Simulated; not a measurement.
# Ba3Bi3Sr3, a composed functional: a self-consistent calculation at fixed positions

Program: an electronic-structure code (development build), plane waves with its own PAW datasets. The cell is a known structure type with other elements put in, at an estimated volume. It was generated, and needn't be a real material.

## Input

Lengths are in Å, energies in eV and positions fractional. Keys for the starting density, mixing and convergence are left out.

```yaml
crystal:
  lattice:
    - [4.526839, 7.840711, 0.0]
    - [-4.526839, 7.840711, 0.0]
    - [0.0, 0.0, 5.365182]
  atoms:
    - { symbol: Ba, position: [0.4195, 0.5805, 0.0] }
    - { symbol: Ba, position: [0.5805, 0.0, 0.0] }
    - { symbol: Ba, position: [0.0, 0.4195, 0.0] }
    - { symbol: Bi, position: [0.0, 0.0, 0.0] }
    - { symbol: Sr, position: [0.241, 0.0, 0.5] }
    - { symbol: Sr, position: [0.0, 0.759, 0.5] }
    - { symbol: Sr, position: [0.759, 0.241, 0.5] }
    - { symbol: Bi, position: [0.6667, 0.6666, 0.5] }
    - { symbol: Bi, position: [0.3333, 0.3334, 0.5] }
kpoints:
  mp_grid: { grid: [3, 3, 4], shift: [0.0, 0.0, 0.5] }
magnetization:
  spin_polarized: false
scf:
  occupations: { method: cold, width: 0.0701 }
  lower_state_search: "off"
hamiltonian:
  pseudopotentials: { kind: paw }
  xc: { exchange: { slater: 0.68, b88: 0.32 }, correlation: vwn5 }
basis:
  ecutwfc: 420
```

## Result

- Free energy: -64774.6755 eV per cell, -7197.1862 eV per atom (its zero depends on the PAW datasets)
- Energy extrapolated to zero smearing: -64774.6739 eV per cell
- Valence electrons: 105
- k-points at the start of the run: 8
- Spin: not polarised

Electrons near each atom are the smooth valence density's integral over a sphere (radii in Å: Ba 1.40, Bi 1.40, Sr 1.40). The spheres may overlap, only waves up to 11 Å⁻¹ are summed, and the values aren't ionic charges.

| Atom | Electrons |
|---|---|
| Ba 1 | 7.35 |
| Ba 2 | 7.35 |
| Ba 3 | 7.35 |
| Bi 4 | 12.98 |
| Sr 5 | 8.04 |
| Sr 6 | 8.04 |
| Sr 7 | 8.04 |
| Bi 8 | 12.95 |
| Bi 9 | 12.95 |

Long-wave Fourier components of the smooth valence density, as its integral over the cell times exp(-iG·r), in electrons:

| h k l | d, Å | Re | Im |
|---|---|---|---|
| 0 1 0 | 7.841 | 3.34 | 0.00 |
| 1 0 0 | 7.841 | 3.35 | 0.00 |
| 1 1 0 | 7.841 | 3.35 | 0.00 |
| 0 0 1 | 5.365 | -14.1 | 0.00 |
| 1 -1 0 | 4.527 | 20.6 | -1.90 |
| 1 2 0 | 4.527 | 20.6 | -1.90 |
| 2 1 0 | 4.527 | 20.6 | 1.90 |
| 0 1 1 | 4.428 | 10.5 | 0.00 |
| 0 1 -1 | 4.428 | 10.5 | 0.00 |
| 1 0 1 | 4.428 | 10.5 | 0.00 |
| 1 0 -1 | 4.428 | 10.5 | 0.00 |
| 1 1 1 | 4.428 | 10.5 | 0.00 |
| 1 1 -1 | 4.428 | 10.5 | 0.00 |
| 0 2 0 | 3.920 | 4.50 | 0.00 |

This state isn't known to be the ground state.
